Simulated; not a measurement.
# O3Se2Co2La2, a composed functional: a self-consistent calculation at fixed positions

Program: an electronic-structure code (development build), plane waves with its own PAW datasets. The cell matches entry 4102406 of the Crystallography Open Database, at 1.038 times its volume per atom.

## Input

Lengths are in Å, energies in eV and positions fractional. Keys for the starting density, mixing and convergence are left out.

```yaml
crystal:
  lattice:
    - [0.0, 4.120159, 0.0]
    - [4.12022, 0.0, 0.0]
    - [2.06011, 2.06008, -9.323824]
  atoms:
    - { symbol: O, position: [0.25, 0.75, 0.5] }
    - { symbol: O, position: [0.75, 0.25, 0.5] }
    - { symbol: O, position: [0.5, 0.5, 0.0] }
    - { symbol: Se, position: [0.09533, 0.09533, 0.80934] }
    - { symbol: Se, position: [0.90467, 0.90467, 0.19066] }
    - { symbol: Co, position: [0.0, 0.5, 0.0] }
    - { symbol: Co, position: [0.5, 0.0, 0.0] }
    - { symbol: La, position: [0.6837, 0.6837, 0.6326] }
    - { symbol: La, position: [0.3163, 0.3163, 0.3674] }
kpoints:
  mp_grid: { grid: [5, 5, 2], shift: [0.5, 0.5, 0.5] }
magnetization:
  spin_polarized: false
scf:
  occupations: { method: fermi_dirac }
  lower_state_search: "off"
hamiltonian:
  pseudopotentials: { kind: paw }
  xc: { exchange: r2scan, correlation: pbesol }
basis:
  ecutwfc: 500
```

## Result

- Free energy: -35509.3890 eV per cell, -3945.4877 eV per atom (its zero depends on the PAW datasets)
- Energy extrapolated to zero smearing: -35509.3099 eV per cell
- Valence electrons: 106
- k-points at the start of the run: 25
- Spin: not polarised

Electrons near each atom are the smooth valence density's integral over a sphere (radii in Å: O 0.95, Se 1.40, Co 1.39, La 1.40). The spheres may overlap, only waves up to 11 Å⁻¹ are summed, and the values aren't ionic charges.

| Atom | Electrons |
|---|---|
| O 1 | 5.75 |
| O 2 | 5.75 |
| O 3 | 5.66 |
| Se 4 | 15.15 |
| Se 5 | 15.15 |
| Co 6 | 16.36 |
| Co 7 | 16.36 |
| La 8 | 8.14 |
| La 9 | 8.14 |

Long-wave Fourier components of the smooth valence density, as its integral over the cell times exp(-iG·r), in electrons:

| h k l | d, Å | Re | Im |
|---|---|---|---|
| 0 0 1 | 9.324 | 25.0 | 0.00 |
| 0 0 2 | 4.662 | 24.8 | 0.00 |
| 0 1 0 | 4.023 | 11.1 | 0.00 |
| 0 1 1 | 4.023 | 11.1 | 0.00 |
| 1 0 0 | 4.023 | 11.1 | 0.00 |
| 1 0 1 | 4.023 | 11.1 | 0.00 |
| 0 1 2 | 3.434 | -0.88 | 0.00 |
| 0 1 -1 | 3.434 | -0.88 | 0.00 |
| 1 0 2 | 3.434 | -0.88 | 0.00 |
| 1 0 -1 | 3.434 | -0.88 | 0.00 |
| 0 0 3 | 3.108 | 7.28 | 0.00 |
| 1 1 1 | 2.913 | -0.35 | 0.00 |
| 1 -1 0 | 2.913 | -0.35 | 0.00 |
| 1 1 0 | 2.781 | -8.30 | 0.00 |

This state isn't known to be the ground state.
